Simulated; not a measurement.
# As2Tb2Be2, PBE: a self-consistent calculation at fixed positions

Program: an electronic-structure code (development build), plane waves with its own PAW datasets. The cell is a known structure type with other elements put in, then strained and with its atoms displaced. It was generated, and needn't be a real material.

## Input

Lengths are in Å, energies in eV and positions fractional. Keys for the starting density, mixing and convergence are left out.

```yaml
crystal:
  lattice:
    - [4.250459, 0.02159, -0.050446]
    - [0.02159, 4.236314, -0.015328]
    - [-0.083683, -0.025427, 6.866939]
  atoms:
    - { symbol: As, position: [0.018866, 0.482172, 0.79983] }
    - { symbol: As, position: [0.504969, 0.002427, 0.223839] }
    - { symbol: Tb, position: [0.981187, 0.489986, 0.35227] }
    - { symbol: Tb, position: [0.494392, 0.988102, 0.651402] }
    - { symbol: Be, position: [0.024948, 0.0152, 0.998458] }
    - { symbol: Be, position: [0.491237, 0.495246, 0.009016] }
kpoints:
  mp_grid: { grid: [4, 4, 3], shift: [0.0, 0.5, 0.0] }
magnetization:
  spin_polarized: false
scf:
  occupations: { method: fermi_dirac }
  lower_state_search: "off"
hamiltonian:
  pseudopotentials: { kind: paw }
  xc: pbe
basis:
  ecutwfc: 420
```

## Result

- Free energy: -29777.8656 eV per cell, -4962.9776 eV per atom (its zero depends on the PAW datasets)
- Energy extrapolated to zero smearing: -29777.0308 eV per cell
- Valence electrons: 72
- k-points at the start of the run: 24
- Spin: not polarised

Electrons near each atom are the smooth valence density's integral over a sphere (radii in Å: As 1.40, Tb 1.40, Be 1.31). The spheres may overlap, only waves up to 11 Å⁻¹ are summed, and the values aren't ionic charges.

| Atom | Electrons |
|---|---|
| As 1 | 14.11 |
| As 2 | 14.09 |
| Tb 3 | 16.90 |
| Tb 4 | 16.90 |
| Be 5 | 1.58 |
| Be 6 | 1.58 |

Long-wave Fourier components of the smooth valence density, as its integral over the cell times exp(-iG·r), in electrons:

| h k l | d, Å | Re | Im |
|---|---|---|---|
| 0 0 1 | 6.865 | -10.4 | -0.34 |
| 1 0 0 | 4.249 | -0.19 | -0.09 |
| 0 1 0 | 4.236 | 0.06 | -1.52 |
| 1 0 -1 | 3.653 | -1.87 | -1.65 |
| 0 1 -1 | 3.617 | -0.91 | -0.22 |
| 0 1 1 | 3.594 | -1.80 | -0.98 |
| 1 0 1 | 3.575 | 4.65 | -0.69 |
| 0 0 2 | 3.433 | -25.6 | 3.01 |
| 1 1 0 | 3.015 | -42.3 | -2.97 |
| 1 -1 0 | 2.985 | -41.9 | 2.26 |
| 1 1 -1 | 2.783 | 9.29 | 1.81 |
| 1 -1 -1 | 2.749 | 11.9 | 0.39 |
| 1 1 1 | 2.739 | 8.66 | 1.92 |
| 1 -1 1 | 2.726 | 6.33 | 1.18 |

This state isn't known to be the ground state.
